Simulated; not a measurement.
# Eu2Bi4Mg4, PBE: a self-consistent calculation at fixed positions

Program: an electronic-structure code (development build), plane waves with its own PAW datasets. The cell is strained, with displaced atoms. It was generated, and needn't be a real material.

## Input

Lengths are in Å, energies in eV and positions fractional. Keys for the starting density, mixing and convergence are left out.

```yaml
crystal:
  lattice:
    - [7.27704, 4.048552, -0.011671]
    - [-2.413466, 4.027397, 0.089296]
    - [4.762343, 0.13205, 7.943326]
  atoms:
    - { symbol: Eu, position: [0.995242, 0.026546, 0.005035] }
    - { symbol: Eu, position: [0.493463, 0.478477, 0.99581] }
    - { symbol: Bi, position: [0.202848, 0.13741, 0.247729] }
    - { symbol: Bi, position: [0.728888, 0.618114, 0.24645] }
    - { symbol: Bi, position: [0.282161, 0.395506, 0.748194] }
    - { symbol: Bi, position: [0.798887, 0.868175, 0.750179] }
    - { symbol: Mg, position: [0.015236, 0.313108, 0.624388] }
    - { symbol: Mg, position: [0.502872, 0.846834, 0.63709] }
    - { symbol: Mg, position: [0.487046, 0.194417, 0.377282] }
    - { symbol: Mg, position: [0.987447, 0.707404, 0.377012] }
kpoints:
  mp_grid: { grid: [3, 4, 3], shift: [0.5, 0.0, 0.0] }
magnetization:
  spin_polarized: false
scf:
  occupations: { method: fermi_dirac }
  lower_state_search: "off"
hamiltonian:
  pseudopotentials: { kind: paw }
  xc: pbe
basis:
  ecutwfc: 420
```

## Result

- Free energy: -74805.8038 eV per cell, -7480.5804 eV per atom (its zero depends on the PAW datasets)
- Energy extrapolated to zero smearing: -74804.8462 eV per cell
- Valence electrons: 134
- k-points at the start of the run: 19
- Spin: not polarised

Electrons near each atom are the smooth valence density's integral over a sphere (radii in Å: Eu 1.40, Bi 1.40, Mg 1.40). The spheres may overlap, only waves up to 11 Å⁻¹ are summed, and the values aren't ionic charges.

| Atom | Electrons |
|---|---|
| Eu 1 | 14.72 |
| Eu 2 | 14.70 |
| Bi 3 | 13.04 |
| Bi 4 | 13.02 |
| Bi 5 | 13.04 |
| Bi 6 | 13.03 |
| Mg 7 | 8.89 |
| Mg 8 | 8.84 |
| Mg 9 | 8.82 |
| Mg 10 | 8.91 |

Long-wave Fourier components of the smooth valence density, as its integral over the cell times exp(-iG·r), in electrons:

| h k l | d, Å | Re | Im |
|---|---|---|---|
| 0 0 1 | 7.990 | 5.00 | 0.55 |
| 1 0 0 | 7.387 | 3.48 | -0.78 |
| 1 0 1 | 7.376 | 0.88 | -1.56 |
| 0 1 0 | 4.546 | -0.14 | -4.02 |
| 1 0 -1 | 4.490 | -1.54 | 2.43 |
| 1 0 2 | 4.482 | -2.26 | -1.76 |
| 0 1 -1 | 4.456 | 0.70 | -2.68 |
| 2 0 1 | 4.162 | -14.0 | 2.12 |
| 1 -1 1 | 4.144 | -12.1 | -0.44 |
| 1 1 0 | 4.031 | -11.9 | 2.77 |
| 0 0 2 | 3.995 | -18.1 | -1.01 |
| 1 -1 0 | 3.730 | 45.1 | 0.24 |
| 2 0 0 | 3.694 | 18.7 | 3.78 |
| 2 0 2 | 3.688 | 51.5 | 1.00 |

This state isn't known to be the ground state.
